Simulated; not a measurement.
# K4O6Se2, r2SCAN: a self-consistent calculation at fixed positions

Program: an electronic-structure code (development build), plane waves with its own PAW datasets. The cell is a known structure type with other elements put in, at an estimated volume. It was generated, and needn't be a real material.

## Input

Lengths are in Å, energies in eV and positions fractional. Keys for the starting density, mixing and convergence are left out.

```yaml
crystal:
  lattice:
    - [3.113829, 5.393307, 0.0]
    - [-3.113829, 5.393307, 0.0]
    - [0.0, 0.0, 7.011199]
  atoms:
    - { symbol: K, position: [0.0, 0.0, 0.0] }
    - { symbol: O, position: [0.269, 0.1126, 0.2595] }
    - { symbol: O, position: [0.6184, 0.269, 0.2595] }
    - { symbol: O, position: [0.1126, 0.6184, 0.2595] }
    - { symbol: O, position: [0.731, 0.8874, 0.7405] }
    - { symbol: O, position: [0.3816, 0.731, 0.7405] }
    - { symbol: O, position: [0.8874, 0.3816, 0.7405] }
    - { symbol: K, position: [0.3333, 0.3334, 0.6246] }
    - { symbol: K, position: [0.6667, 0.6666, 0.3754] }
    - { symbol: Se, position: [0.3333, 0.3334, 0.14428] }
    - { symbol: Se, position: [0.6667, 0.6666, 0.85572] }
    - { symbol: K, position: [0.0, 0.0, 0.5] }
kpoints:
  mp_grid: { grid: [4, 4, 3], shift: [0.0, 0.0, 0.0] }
magnetization:
  spin_polarized: false
scf:
  occupations: { method: cold, width: 0.0293 }
  lower_state_search: "off"
hamiltonian:
  pseudopotentials: { kind: paw }
  xc: r2scan
basis:
  ecutwfc: 500
```

## Result

- Free energy: -20540.3667 eV per cell, -1711.6972 eV per atom (its zero depends on the PAW datasets)
- Energy extrapolated to zero smearing: -20540.3667 eV per cell
- Valence electrons: 104
- k-points at the start of the run: 26
- Spin: not polarised

Electrons near each atom are the smooth valence density's integral over a sphere (radii in Å: K 1.40, O 0.95, Se 1.40). The spheres may overlap, only waves up to 11 Å⁻¹ are summed, and the values aren't ionic charges.

| Atom | Electrons |
|---|---|
| K 1 | 7.88 |
| O 2 | 5.65 |
| O 3 | 5.65 |
| O 4 | 5.65 |
| O 5 | 5.65 |
| O 6 | 5.65 |
| O 7 | 5.65 |
| K 8 | 7.84 |
| K 9 | 7.84 |
| Se 10 | 15.91 |
| Se 11 | 15.91 |
| K 12 | 7.86 |

Long-wave Fourier components of the smooth valence density, as the integral over the cell of the density times exp(-iG·r), in electrons:

| h k l | d, Å | Re | Im |
|---|---|---|---|
| 0 0 1 | 7.011 | 4.75 | 0.00 |
| 0 1 0 | 5.393 | -7.51 | 0.00 |
| 1 0 0 | 5.393 | -7.48 | 0.00 |
| 1 1 0 | 5.393 | -7.48 | 0.00 |
| 0 1 1 | 4.275 | -22.7 | 0.00 |
| 0 1 -1 | 4.275 | 16.4 | 0.00 |
| 1 0 1 | 4.275 | -22.7 | 0.00 |
| 1 0 -1 | 4.275 | 16.4 | 0.00 |
| 1 1 1 | 4.275 | 16.4 | 0.00 |
| 1 1 -1 | 4.275 | -22.7 | 0.00 |
| 0 0 2 | 3.506 | -23.3 | 0.00 |
| 1 -1 0 | 3.114 | 33.1 | 0.00 |
| 1 2 0 | 3.114 | 33.1 | 0.00 |
| 2 1 0 | 3.114 | 33.1 | 0.00 |

This state isn't known to be the ground state.
